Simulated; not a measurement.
# B5W2, PBE: a self-consistent calculation at fixed positions

Program: an electronic-structure code (development build), plane waves with its own PAW datasets. The cell is strained, with displaced atoms. It was generated, and needn't be a real material.

## Input

Lengths are in Å, energies in eV and positions fractional. Keys for the starting density, mixing and convergence are left out.

```yaml
crystal:
  lattice:
    - [1.552977, 2.67445, 0.004275]
    - [-1.432238, 2.604741, -0.004377]
    - [-0.020199, -1.759866, 6.948318]
  atoms:
    - { symbol: B, position: [0.181609, 0.193256, 0.553643] }
    - { symbol: B, position: [0.819473, 0.803685, 0.446387] }
    - { symbol: B, position: [0.34414, 0.331709, 0.001233] }
    - { symbol: B, position: [0.688565, 0.656791, 0.995436] }
    - { symbol: B, position: [0.500987, 0.50391, 0.505459] }
    - { symbol: W, position: [0.096651, 0.058488, 0.229163] }
    - { symbol: W, position: [0.908862, 0.920149, 0.77001] }
kpoints:
  mp_grid: { grid: [7, 7, 3], shift: [0.5, 0.5, 0.0] }
magnetization:
  spin_polarized: false
scf:
  occupations: { method: fermi_dirac, width: 0.1307 }
  lower_state_search: "off"
hamiltonian:
  pseudopotentials: { kind: paw }
  xc: pbe
basis:
  ecutwfc: 420
```

## Result

- Free energy: -21547.0080 eV per cell, -3078.1440 eV per atom (its zero depends on the PAW datasets)
- Energy extrapolated to zero smearing: -21546.9479 eV per cell
- Valence electrons: 43
- k-points at the start of the run: 74
- Spin: not polarised

Electrons near each atom are the smooth valence density's integral over a sphere (radii in Å: B 1.15, W 1.40). The spheres may overlap, only waves up to 11 Å⁻¹ are summed, and the values aren't ionic charges.

| Atom | Electrons |
|---|---|
| B 1 | 3.90 |
| B 2 | 3.86 |
| B 3 | 3.68 |
| B 4 | 3.68 |
| B 5 | 3.78 |
| W 6 | 13.03 |
| W 7 | 13.09 |

Long-wave Fourier components of the smooth valence density, as its integral over the cell times exp(-iG·r), in electrons:

| h k l | d, Å | Re | Im |
|---|---|---|---|
| 0 0 1 | 6.948 | 0.86 | 0.15 |
| 0 0 2 | 3.474 | -8.84 | -0.13 |
| 1 0 0 | 2.630 | 9.14 | -0.05 |
| 1 1 -1 | 2.617 | 10.0 | 0.66 |
| 1 0 -1 | 2.565 | 6.49 | 0.00 |
| 1 1 0 | 2.557 | 4.58 | 0.36 |
| 0 1 0 | 2.526 | 9.22 | 0.72 |
| 0 1 -1 | 2.477 | 4.72 | 0.37 |
| 1 0 1 | 2.366 | -4.95 | 0.13 |
| 1 1 -2 | 2.353 | -3.35 | -0.02 |
| 0 0 3 | 2.316 | -3.86 | 0.12 |
| 0 1 1 | 2.283 | -3.13 | -0.30 |
| 1 0 -2 | 2.231 | -6.41 | 0.17 |
| 1 1 1 | 2.229 | -7.65 | -0.28 |

This state isn't known to be the ground state.
